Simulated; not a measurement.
# Se4Pr2Rb2, PBE: a self-consistent calculation at fixed positions

Program: an electronic-structure code (development build), plane waves with its own PAW datasets. The cell is disordered. It was generated, and needn't be a real material.

## Input

Lengths are in Å, energies in eV and positions fractional. Keys for the starting density, mixing and convergence are left out.

```yaml
crystal:
  lattice:
    - [7.294351, -0.320395, -0.440235]
    - [-0.522447, 6.491098, 0.072877]
    - [0.024199, 0.320385, 5.961646]
  atoms:
    - { symbol: Se, position: [0.57379, 0.572348, 0.091999] }
    - { symbol: Se, position: [0.165117, 0.01974, 0.332631] }
    - { symbol: Se, position: [0.025798, 0.366809, 0.446011] }
    - { symbol: Se, position: [0.517918, 0.022147, 0.247486] }
    - { symbol: Pr, position: [0.805843, 0.753029, 0.506531] }
    - { symbol: Pr, position: [0.867151, 0.120737, 0.951654] }
    - { symbol: Rb, position: [0.441844, 0.308571, 0.656767] }
    - { symbol: Rb, position: [0.143863, 0.648027, 0.98897] }
kpoints:
  mp_grid: { grid: [3, 3, 3], shift: [0.5, 0.0, 0.0] }
magnetization:
  spin_polarized: false
scf:
  occupations: { method: fermi_dirac }
  lower_state_search: "off"
hamiltonian:
  pseudopotentials: { kind: paw }
  xc: pbe
basis:
  ecutwfc: 420
```

## Result

- Free energy: -42283.8260 eV per cell, -5285.4783 eV per atom (its zero depends on the PAW datasets)
- Energy extrapolated to zero smearing: -42283.2503 eV per cell
- Valence electrons: 108
- k-points at the start of the run: 14
- Spin: not polarised

Electrons near each atom are the smooth valence density's integral over a sphere (radii in Å: Se 1.40, Pr 1.40, Rb 1.40). The spheres may overlap, only waves up to 11 Å⁻¹ are summed, and the values aren't ionic charges.

| Atom | Electrons |
|---|---|
| Se 1 | 14.85 |
| Se 2 | 14.95 |
| Se 3 | 14.92 |
| Se 4 | 14.92 |
| Pr 5 | 10.38 |
| Pr 6 | 10.36 |
| Rb 7 | 7.50 |
| Rb 8 | 7.50 |

Long-wave Fourier components of the smooth valence density, as its integral over the cell times exp(-iG·r), in electrons:

| h k l | d, Å | Re | Im |
|---|---|---|---|
| 1 0 0 | 7.248 | 2.72 | 2.77 |
| 0 1 0 | 6.451 | 6.78 | -5.94 |
| 0 0 1 | 5.950 | -5.78 | -30.1 |
| 1 -1 0 | 5.138 | 7.36 | 1.40 |
| 1 0 -1 | 4.718 | -10.9 | 0.33 |
| 1 1 0 | 4.553 | -7.75 | -12.0 |
| 0 1 1 | 4.505 | -2.28 | -6.31 |
| 1 0 1 | 4.488 | -22.7 | 14.2 |
| 0 1 -1 | 4.253 | -6.92 | 24.1 |
| 1 -1 -1 | 4.057 | 2.48 | 2.49 |
| 1 -1 1 | 3.740 | -5.58 | 10.3 |
| 1 1 1 | 3.631 | 7.98 | 13.2 |
| 2 0 0 | 3.624 | 21.4 | -16.9 |
| 1 1 -1 | 3.601 | 46.3 | -3.93 |

This state isn't known to be the ground state.
